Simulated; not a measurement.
# Sm2Fe10, a composed functional: a self-consistent calculation at fixed positions

Program: an electronic-structure code (development build), plane waves with its own PAW datasets. The cell matches entry 1522578 of the Crystallography Open Database, at 1.039 times its volume per atom.

## Input

Lengths are in Å, energies in eV and positions fractional. Keys for the starting density, mixing and convergence are left out.

```yaml
crystal:
  lattice:
    - [5.02402345, 0.0, 4.20356801]
    - [-2.51201173, 4.35093599, 0.0]
    - [5.02402345, 0.0, -4.20356801]
  atoms:
    - { symbol: Sm, position: [0.0, 0.0, 0.0], spin: 5.0 }
    - { symbol: Sm, position: [0.5, 0.0, 0.5], spin: 5.0 }
    - { symbol: Fe, position: [0.16665, 0.6667, 0.16665], spin: 4.0 }
    - { symbol: Fe, position: [0.66665, 0.6667, 0.66665], spin: 4.0 }
    - { symbol: Fe, position: [0.3333, 0.3333, 0.3333], spin: 4.0 }
    - { symbol: Fe, position: [0.8333, 0.3333, 0.8333], spin: 4.0 }
    - { symbol: Fe, position: [0.0, 0.0, 0.5], spin: 4.0 }
    - { symbol: Fe, position: [0.5, 0.0, 0.0], spin: 4.0 }
    - { symbol: Fe, position: [0.0, 0.5, 0.5], spin: 4.0 }
    - { symbol: Fe, position: [0.5, 0.5, 0.0], spin: 4.0 }
    - { symbol: Fe, position: [0.25, 0.5, 0.75], spin: 4.0 }
    - { symbol: Fe, position: [0.75, 0.5, 0.25], spin: 4.0 }
kpoints:
  mp_grid: { grid: [3, 4, 3], shift: [0.5, 0.5, 0.5] }
magnetization:
  spin_polarized: true
scf:
  occupations: { method: fermi_dirac }
hamiltonian:
  pseudopotentials: { kind: paw }
  xc:
    exchange: { pbe: { weight: 1.0, kappa: 0.683, mu: 0.1166 } }
    correlation: { pbe: 1.0 }
basis:
  ecutwfc: 420
```

## Result

- Free energy: -60655.7496 eV per cell, -5054.6458 eV per atom (its zero depends on the PAW datasets)
- Energy extrapolated to zero smearing: -60655.3384 eV per cell
- Valence electrons: 192
- k-points at the start of the run: 12
- Spin: collinear
- Total spin moment of the cell: about 12.0 μB

Electrons near each atom are the smooth valence density's integral over a sphere (radii in Å: Sm 1.40, Fe 1.40). The spheres may overlap, only waves up to 11 Å⁻¹ are summed, and the values aren't ionic charges. The spin moments are the program's own, from other spheres that don't overlap.

| Atom | Electrons | Spin moment, μB |
|---|---|---|
| Sm 1 | 13.80 | -5.48 |
| Sm 2 | 13.80 | -5.48 |
| Fe 3 | 15.70 | 2.48 |
| Fe 4 | 15.70 | 2.48 |
| Fe 5 | 15.70 | 2.48 |
| Fe 6 | 15.70 | 2.48 |
| Fe 7 | 15.76 | 2.38 |
| Fe 8 | 15.76 | 2.38 |
| Fe 9 | 15.76 | 2.38 |
| Fe 10 | 15.76 | 2.38 |
| Fe 11 | 15.76 | 2.40 |
| Fe 12 | 15.76 | 2.40 |

Long-wave Fourier components of the smooth valence density, as its integral over the cell times exp(-iG·r), in electrons:

| h k l | d, Å | Re | Im |
|---|---|---|---|
| 0 1 0 | 4.351 | -30.7 | 0.00 |
| 1 -1 1 | 4.351 | -30.7 | -0.01 |
| 1 0 1 | 4.351 | -30.7 | -0.01 |
| 1 0 -1 | 4.204 | -3.92 | 0.00 |
| 1 1 -1 | 3.023 | 17.5 | 0.00 |
| 1 -1 -1 | 3.023 | 17.5 | 0.00 |
| 0 1 -2 | 3.023 | 17.5 | 0.01 |
| 2 -1 0 | 3.023 | 17.5 | -0.01 |
| 0 0 2 | 3.023 | 17.5 | -0.01 |
| 2 0 0 | 3.023 | 17.5 | -0.01 |
| 1 -2 1 | 2.512 | 34.6 | 0.01 |
| 1 1 1 | 2.512 | 34.6 | 0.01 |
| 2 -1 2 | 2.512 | 34.6 | 0.03 |
| 0 2 0 | 2.175 | 47.7 | 0.00 |

This state isn't known to be the ground state. An open f shell has many self-consistent states, and a run often ends in a higher one.
